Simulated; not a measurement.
# Mn2Li4O4, r2SCAN: a self-consistent calculation at fixed positions

Program: an electronic-structure code (development build), plane waves with its own PAW datasets. The cell is a known structure type with other elements put in, at an estimated volume. It was generated, and needn't be a real material.

## Input

Lengths are in Å, energies in eV and positions fractional. Keys for the starting density, mixing and convergence are left out.

```yaml
crystal:
  lattice:
    - [1.92661403, 4.29125941, -4.64590495]
    - [3.85322907, 0.0, 0.0]
    - [-1.92661403, 1.4304198, 4.64590495]
  atoms:
    - { symbol: Mn, position: [0.0, 0.5, 0.0] }
    - { symbol: Mn, position: [0.5, 0.5, 0.5] }
    - { symbol: Li, position: [0.3535, 0.793, 0.9395] }
    - { symbol: Li, position: [0.8535, 0.793, 0.4395] }
    - { symbol: Li, position: [0.1465, 0.207, 0.5605] }
    - { symbol: Li, position: [0.6465, 0.207, 0.0605] }
    - { symbol: O, position: [0.322, 0.356, 0.034] }
    - { symbol: O, position: [0.822, 0.356, 0.534] }
    - { symbol: O, position: [0.178, 0.644, 0.466] }
    - { symbol: O, position: [0.678, 0.644, 0.966] }
kpoints:
  mp_grid: { grid: [4, 5, 4], shift: [0.0, 0.0, 0.5] }
magnetization:
  spin_polarized: true
scf:
  occupations: { method: gaussian, width: 0.0357 }
hamiltonian:
  pseudopotentials: { kind: paw }
  xc: r2scan
basis:
  ecutwfc: 500
```

## Result

- Free energy: -10911.8129 eV per cell, -1091.1813 eV per atom (its zero depends on the PAW datasets)
- Energy extrapolated to zero smearing: -10911.8129 eV per cell
- Valence electrons: 66
- k-points at the start of the run: 40 (the crystal's symmetry wasn't imposed)
- Spin: collinear
- Total spin moment of the cell: about 0.0 μB

Electrons near each atom are the smooth valence density's integral over a sphere (radii in Å: Mn 1.40, Li 1.40, O 0.95). The spheres may overlap, only waves up to 11 Å⁻¹ are summed, and the values aren't ionic charges. The spin moments are the program's own, from other spheres that don't overlap.

| Atom | Electrons | Spin moment, μB |
|---|---|---|
| Mn 1 | 14.92 | -2.66 |
| Mn 2 | 14.92 | 2.66 |
| Li 3 | 3.57 | 0.00 |
| Li 4 | 3.57 | 0.00 |
| Li 5 | 3.57 | 0.00 |
| Li 6 | 3.57 | 0.00 |
| O 7 | 5.77 | 0.00 |
| O 8 | 5.77 | 0.00 |
| O 9 | 5.77 | 0.00 |
| O 10 | 5.77 | 0.00 |

Long-wave Fourier components of the smooth valence density, as its integral over the cell times exp(-iG·r), in electrons:

| h k l | d, Å | Re | Im |
|---|---|---|---|
| 1 0 -1 | 4.646 | 12.1 | 0.00 |
| 0 1 0 | 3.559 | -32.4 | 0.00 |
| 1 1 -1 | 3.559 | -32.4 | 0.00 |
| 2 0 0 | 2.734 | 7.25 | 0.00 |
| 1 0 1 | 2.734 | 7.25 | 0.00 |
| 1 -1 -1 | 2.414 | -8.55 | 0.00 |
| 2 1 -2 | 2.414 | -8.55 | 0.00 |
| 2 0 -2 | 2.323 | 7.73 | 0.00 |
| 1 -1 1 | 2.297 | -9.08 | 0.00 |
| 2 1 0 | 2.297 | -9.08 | 0.00 |
| 3 0 -1 | 2.102 | 32.6 | 0.00 |
| 0 0 2 | 2.102 | 32.6 | 0.00 |
| 2 -1 0 | 2.059 | -13.2 | 0.00 |
| 1 1 1 | 2.059 | -13.2 | 0.00 |

This state isn't known to be the ground state.
